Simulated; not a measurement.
# Ni2Se2, r2SCAN: a self-consistent calculation at fixed positions

Program: an electronic-structure code (development build), plane waves with its own PAW datasets. The cell is a known structure type with other elements put in, at an estimated volume. It was generated, and needn't be a real material.

## Input

Lengths are in Å, energies in eV and positions fractional. Keys for the starting density, mixing and convergence are left out.

```yaml
crystal:
  lattice:
    - [5.2644981, 2.63224905, 2.63224905]
    - [2.63224905, 5.2644981, 2.63224905]
    - [2.63224905, 2.63224905, 5.2644981]
  atoms:
    - { symbol: Ni, position: [0.0, 0.0, 0.0], spin: 2.0 }
    - { symbol: Ni, position: [0.5, 0.5, 0.5], spin: -2.0 }
    - { symbol: Se, position: [0.25, 0.25, 0.25] }
    - { symbol: Se, position: [0.75, 0.75, 0.75] }
kpoints:
  mp_grid: { grid: [6, 6, 6], shift: [0.0, 0.0, 0.0] }
magnetization:
  spin_polarized: true
scf:
  occupations: { method: fermi_dirac }
hamiltonian:
  pseudopotentials: { kind: paw }
  xc: r2scan
basis:
  ecutwfc: 500
```

## Result

- Free energy: -22647.7706 eV per cell, -5661.9426 eV per atom (its zero depends on the PAW datasets)
- Energy extrapolated to zero smearing: -22647.7624 eV per cell
- Valence electrons: 68
- k-points at the start of the run: 32
- Spin: collinear
- Total spin moment of the cell: about 0.0 μB

Electrons near each atom are the smooth valence density's integral over a sphere (radii in Å: Ni 1.38, Se 1.40). The spheres may overlap, only waves up to 11 Å⁻¹ are summed, and the values aren't ionic charges. The spin moments are the program's own, from other spheres that don't overlap.

| Atom | Electrons | Spin moment, μB |
|---|---|---|
| Ni 1 | 17.24 | 1.29 |
| Ni 2 | 17.24 | -1.29 |
| Se 3 | 15.16 | 0.00 |
| Se 4 | 15.16 | 0.00 |

Long-wave Fourier components of the smooth valence density, as the integral over the cell of the density times exp(-iG·r), in electrons:

| h k l | d, Å | Re | Im |
|---|---|---|---|
| 0 1 1 | 3.039 | 5.21 | 0.00 |
| 1 0 1 | 3.039 | 5.21 | 0.00 |
| 1 1 0 | 3.039 | 5.21 | 0.00 |
| 2 2 2 | 3.039 | 5.22 | 0.00 |
| 1 1 2 | 2.632 | 45.1 | 0.00 |
| 1 2 1 | 2.632 | 45.1 | 0.00 |
| 2 1 1 | 2.632 | 45.1 | 0.00 |
| 2 3 3 | 1.861 | 34.2 | 0.00 |
| 3 2 3 | 1.861 | 34.2 | 0.00 |
| 3 3 2 | 1.861 | 34.2 | 0.00 |
| 1 -1 0 | 1.861 | 34.2 | 0.00 |
| 0 1 -1 | 1.861 | 34.2 | 0.00 |
| 1 0 -1 | 1.861 | 34.2 | 0.00 |
| 1 2 3 | 1.587 | 4.88 | 0.00 |

This state isn't known to be the ground state.
